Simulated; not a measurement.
# Sr4H4I4, a composed functional: a self-consistent calculation at fixed positions

Program: an electronic-structure code (development build), plane waves with its own PAW datasets. The cell is a slab in vacuum. It was generated, and needn't be a real material.

## Input

Lengths are in Å, energies in eV and positions fractional. Keys for the starting density, mixing and convergence are left out.

```yaml
crystal:
  lattice:
    - [4.363465, 0.0, 0.0]
    - [0.143421, -4.233802, 0.0]
    - [0.0, 0.0, 27.860522]
  atoms:
    - { symbol: Sr, position: [0.499526, 0.002026, 0.216265] }
    - { symbol: Sr, position: [0.712053, 0.90104, 0.522343] }
    - { symbol: Sr, position: [0.019947, 0.483142, 0.076184] }
    - { symbol: Sr, position: [0.193796, 0.508913, 0.400128] }
    - { symbol: H, position: [0.068582, 0.967555, 0.143097] }
    - { symbol: H, position: [0.278197, 0.888669, 0.46171] }
    - { symbol: H, position: [0.605504, 0.437699, 0.154048] }
    - { symbol: H, position: [0.713879, 0.421124, 0.459062] }
    - { symbol: I, position: [0.599947, 0.090984, 0.066661] }
    - { symbol: I, position: [0.62337, 0.978568, 0.368816] }
    - { symbol: I, position: [0.100541, 0.419778, 0.237581] }
    - { symbol: I, position: [0.210329, 0.473446, 0.53409] }
kpoints:
  mp_grid: { grid: [4, 4, 1], shift: [0.5, 0.5, 0.0] }
magnetization:
  spin_polarized: false
scf:
  occupations: { method: fermi_dirac }
  lower_state_search: "off"
hamiltonian:
  pseudopotentials: { kind: paw }
  xc: { exchange: pbe, correlation: none }
basis:
  ecutwfc: 420
```

## Result

- Free energy: -43775.8268 eV per cell, -3647.9856 eV per atom (its zero depends on the PAW datasets)
- Energy extrapolated to zero smearing: -43775.8266 eV per cell
- Valence electrons: 112
- k-points at the start of the run: 8
- Spin: not polarised

Electrons near each atom are the smooth valence density's integral over a sphere (radii in Å: Sr 1.40, H 0.66, I 1.40). The spheres may overlap, only waves up to 11 Å⁻¹ are summed, and the values aren't ionic charges.

| Atom | Electrons |
|---|---|
| Sr 1 | 8.20 |
| Sr 2 | 8.11 |
| Sr 3 | 8.20 |
| Sr 4 | 8.07 |
| H 5 | 0.62 |
| H 6 | 0.66 |
| H 7 | 0.62 |
| H 8 | 0.64 |
| I 9 | 15.32 |
| I 10 | 15.24 |
| I 11 | 15.32 |
| I 12 | 15.27 |

Long-wave Fourier components of the smooth valence density, as the integral over the cell of the density times exp(-iG·r), in electrons:

| h k l | d, Å | Re | Im |
|---|---|---|---|
| 0 0 1 | 27.860 | -18.9 | -53.2 |
| 0 0 2 | 13.930 | 18.5 | -11.5 |
| 0 0 3 | 9.287 | -12.1 | -8.64 |
| 0 0 4 | 6.965 | 10.2 | -22.4 |
| 0 0 5 | 5.572 | 1.45 | -5.06 |
| 0 0 6 | 4.643 | -23.7 | -53.8 |
| 1 0 0 | 4.361 | -5.82 | -4.03 |
| 1 0 1 | 4.309 | -0.93 | 13.9 |
| 1 0 -1 | 4.309 | -1.34 | 7.45 |
| 0 1 0 | 4.234 | -1.60 | -10.3 |
| 0 1 1 | 4.186 | 0.66 | -14.8 |
| 0 1 -1 | 4.186 | 16.8 | -6.69 |
| 1 0 2 | 4.162 | -8.21 | -0.72 |
| 1 0 -2 | 4.162 | -2.30 | 8.82 |

This state isn't known to be the ground state.
